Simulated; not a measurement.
# LaCoGe3, a composed functional: a self-consistent calculation at fixed positions

Program: an electronic-structure code (development build), plane waves with its own PAW datasets. The cell is a known structure type with other elements put in, then strained and with its atoms displaced. It was generated, and needn't be a real material.

## Input

Lengths are in Å, energies in eV and positions fractional. Keys for the starting density, mixing and convergence are left out.

```yaml
crystal:
  lattice:
    - [-0.004916, 4.46324, 0.00035]
    - [4.454735, -0.004916, 0.002085]
    - [2.222528, 2.228763, -5.091089]
  atoms:
    - { symbol: La, position: [0.980749, 0.030642, 0.000196] }
    - { symbol: Co, position: [0.712944, 0.635152, 0.676452] }
    - { symbol: Ge, position: [0.38215, 0.436888, 0.116233] }
    - { symbol: Ge, position: [0.785619, 0.283001, 0.463562] }
    - { symbol: Ge, position: [0.257662, 0.715037, 0.513582] }
kpoints:
  mp_grid: { grid: [5, 5, 4], shift: [0.0, 0.5, 0.5] }
magnetization:
  spin_polarized: false
scf:
  occupations: { method: fermi_dirac }
  lower_state_search: "off"
hamiltonian:
  pseudopotentials: { kind: paw }
  xc: { exchange: b88, correlation: lda }
basis:
  ecutwfc: 420
```

## Result

- Free energy: -24526.6472 eV per cell, -4905.3294 eV per atom (its zero depends on the PAW datasets)
- Energy extrapolated to zero smearing: -24526.6076 eV per cell
- Valence electrons: 70
- k-points at the start of the run: 50
- Spin: not polarised

Electrons near each atom are the smooth valence density's integral over a sphere (radii in Å: La 1.40, Co 1.39, Ge 1.40). The spheres may overlap, only waves up to 11 Å⁻¹ are summed, and the values aren't ionic charges.

| Atom | Electrons |
|---|---|
| La 1 | 8.25 |
| Co 2 | 16.99 |
| Ge 3 | 13.06 |
| Ge 4 | 13.01 |
| Ge 5 | 13.03 |

Long-wave Fourier components of the smooth valence density, as the integral over the cell of the density times exp(-iG·r), in electrons:

| h k l | d, Å | Re | Im |
|---|---|---|---|
| 0 0 1 | 5.092 | -14.1 | 3.84 |
| 1 0 0 | 4.088 | -3.64 | 6.97 |
| 1 0 1 | 4.088 | -14.8 | -8.72 |
| 0 1 0 | 4.083 | -18.7 | 5.28 |
| 0 1 1 | 4.080 | -8.84 | -10.8 |
| 1 -1 0 | 3.156 | 5.38 | 1.40 |
| 1 1 1 | 3.150 | 6.60 | 2.76 |
| 1 0 -1 | 2.702 | 9.71 | -10.5 |
| 1 0 2 | 2.702 | 3.25 | 1.52 |
| 0 1 -1 | 2.701 | 17.4 | -6.18 |
| 0 1 2 | 2.699 | 12.5 | 8.52 |
| 1 -1 1 | 2.683 | 29.2 | 8.26 |
| 1 -1 -1 | 2.682 | 15.4 | -1.74 |
| 1 1 0 | 2.679 | 17.3 | -3.96 |

This state isn't known to be the ground state. Spin polarisation was switched off, and a magnetic state may lie much lower.
